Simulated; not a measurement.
# F5PtO2, a composed functional: a self-consistent calculation at fixed positions

Program: an electronic-structure code (development build), plane waves with its own PAW datasets. The cell is a crystal's, with a point defect. It was generated, and needn't be a real material.

## Input

Lengths are in Å, energies in eV and positions fractional. Keys for the starting density, mixing and convergence are left out.

```yaml
crystal:
  lattice:
    - [5.004831, -0.002284, 0.005419]
    - [-1.054227, 4.926687, -0.001737]
    - [-0.055345, -1.034674, 4.98626]
  atoms:
    - { symbol: F, position: [0.089334, 0.750078, 0.6891] }
    - { symbol: F, position: [0.929683, 0.212027, 0.334007] }
    - { symbol: F, position: [0.315073, 0.929305, 0.190289] }
    - { symbol: F, position: [0.69498, 0.037753, 0.813537] }
    - { symbol: Pt, position: [0.981823, 0.982056, 0.987756] }
    - { symbol: O, position: [0.553884, 0.447327, 0.565441] }
    - { symbol: O, position: [0.465606, 0.560235, 0.44168] }
    - { symbol: F, position: [0.235516, 0.325432, 0.910718] }
kpoints:
  mp_grid: { grid: [4, 4, 4], shift: [0.5, 0.5, 0.5] }
magnetization:
  spin_polarized: false
scf:
  occupations: { method: gaussian, width: 0.0288 }
  lower_state_search: "off"
hamiltonian:
  pseudopotentials: { kind: paw }
  xc: { exchange: rpbe, correlation: none }
basis:
  ecutwfc: 420
```

## Result

- Free energy: -17526.6694 eV per cell, -2190.8337 eV per atom (its zero depends on the PAW datasets)
- Energy extrapolated to zero smearing: -17526.6651 eV per cell
- Valence electrons: 65
- k-points at the start of the run: 32
- Spin: not polarised

Electrons near each atom are the smooth valence density's integral over a sphere (radii in Å: F 0.96, Pt 1.40, O 0.95). The spheres may overlap, only waves up to 11 Å⁻¹ are summed, and the values aren't ionic charges.

| Atom | Electrons |
|---|---|
| F 1 | 6.68 |
| F 2 | 6.63 |
| F 3 | 6.62 |
| F 4 | 6.76 |
| Pt 5 | 17.40 |
| O 6 | 6.27 |
| O 7 | 6.27 |
| F 8 | 6.56 |

Long-wave Fourier components of the smooth valence density, as its integral over the cell times exp(-iG·r), in electrons:

| h k l | d, Å | Re | Im |
|---|---|---|---|
| 0 0 1 | 4.986 | 9.41 | 5.00 |
| 1 0 0 | 4.887 | 11.4 | -4.81 |
| 0 1 0 | 4.823 | 15.2 | -2.48 |
| 0 1 -1 | 3.884 | 24.8 | -0.59 |
| 1 -1 0 | 3.877 | 12.8 | 4.81 |
| 1 0 -1 | 3.587 | 17.3 | -5.51 |
| 1 0 1 | 3.401 | 10.7 | -2.53 |
| 1 -1 1 | 3.258 | 9.59 | 5.04 |
| 0 1 1 | 3.160 | 16.6 | -3.70 |
| 1 1 0 | 3.113 | 19.9 | 4.15 |
| 1 -1 -1 | 2.895 | 5.26 | -0.48 |
| 1 1 -1 | 2.861 | 14.3 | 7.79 |
| 0 0 2 | 2.493 | 2.99 | 6.46 |
| 1 1 1 | 2.464 | -21.5 | 2.06 |

This state isn't known to be the ground state.
